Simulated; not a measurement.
# Pr2Co2O3Se2, PBE: a self-consistent calculation at fixed positions

Program: an electronic-structure code (development build), plane waves with its own PAW datasets. The cell is a known structure type with other elements put in, then strained and with its atoms displaced. It was generated, and needn't be a real material.

## Input

Lengths are in Å, energies in eV and positions fractional. Keys for the starting density, mixing and convergence are left out.

```yaml
crystal:
  lattice:
    - [-0.104859, 4.061794, -0.031799]
    - [4.011006, -0.104859, -0.046337]
    - [2.05796, 2.050446, -9.22827]
  atoms:
    - { symbol: Pr, position: [0.705726, 0.760454, 0.617478] }
    - { symbol: Pr, position: [0.318884, 0.286321, 0.355304] }
    - { symbol: Co, position: [0.999377, 0.526168, 0.997714] }
    - { symbol: Co, position: [0.509065, 0.004076, 0.991566] }
    - { symbol: O, position: [0.253645, 0.726047, 0.463374] }
    - { symbol: O, position: [0.757271, 0.280429, 0.478742] }
    - { symbol: O, position: [0.551652, 0.533591, 0.973971] }
    - { symbol: Se, position: [0.064798, 0.139723, 0.798835] }
    - { symbol: Se, position: [0.867743, 0.929047, 0.205265] }
kpoints:
  mp_grid: { grid: [5, 5, 2], shift: [0.0, 0.0, 0.0] }
magnetization:
  spin_polarized: false
scf:
  occupations: { method: fermi_dirac }
  lower_state_search: "off"
hamiltonian:
  pseudopotentials: { kind: paw }
  xc: pbe
basis:
  ecutwfc: 420
```

## Result

- Free energy: -36767.7898 eV per cell, -4085.3100 eV per atom (its zero depends on the PAW datasets)
- Energy extrapolated to zero smearing: -36767.2715 eV per cell
- Valence electrons: 110
- k-points at the start of the run: 26
- Spin: not polarised

Electrons near each atom are the smooth valence density's integral over a sphere (radii in Å: Pr 1.40, Co 1.39, O 0.95, Se 1.40). The spheres may overlap, only waves up to 11 Å⁻¹ are summed, and the values aren't ionic charges.

| Atom | Electrons |
|---|---|
| Pr 1 | 10.43 |
| Pr 2 | 10.55 |
| Co 3 | 16.54 |
| Co 4 | 16.51 |
| O 5 | 5.69 |
| O 6 | 5.70 |
| O 7 | 5.62 |
| Se 8 | 15.02 |
| Se 9 | 15.01 |

Long-wave Fourier components of the smooth valence density, as its integral over the cell times exp(-iG·r), in electrons:

| h k l | d, Å | Re | Im |
|---|---|---|---|
| 0 0 1 | 9.186 | 20.0 | -1.55 |
| 0 0 2 | 4.593 | 20.8 | 7.88 |
| 1 0 1 | 3.976 | 7.08 | 4.97 |
| 1 0 0 | 3.948 | 10.2 | 7.22 |
| 0 1 1 | 3.933 | 7.08 | -0.96 |
| 0 1 0 | 3.895 | 11.7 | -1.07 |
| 1 0 2 | 3.408 | 0.66 | -0.30 |
| 0 1 2 | 3.389 | -1.15 | 3.56 |
| 1 0 -1 | 3.357 | 0.81 | -0.16 |
| 0 1 -1 | 3.317 | -1.46 | 2.21 |
| 0 0 3 | 3.062 | 13.1 | 2.91 |
| 1 -1 0 | 2.928 | 0.69 | 7.55 |
| 1 -1 -1 | 2.794 | -10.1 | -0.69 |
| 1 -1 1 | 2.786 | -15.1 | -0.06 |

This state isn't known to be the ground state.
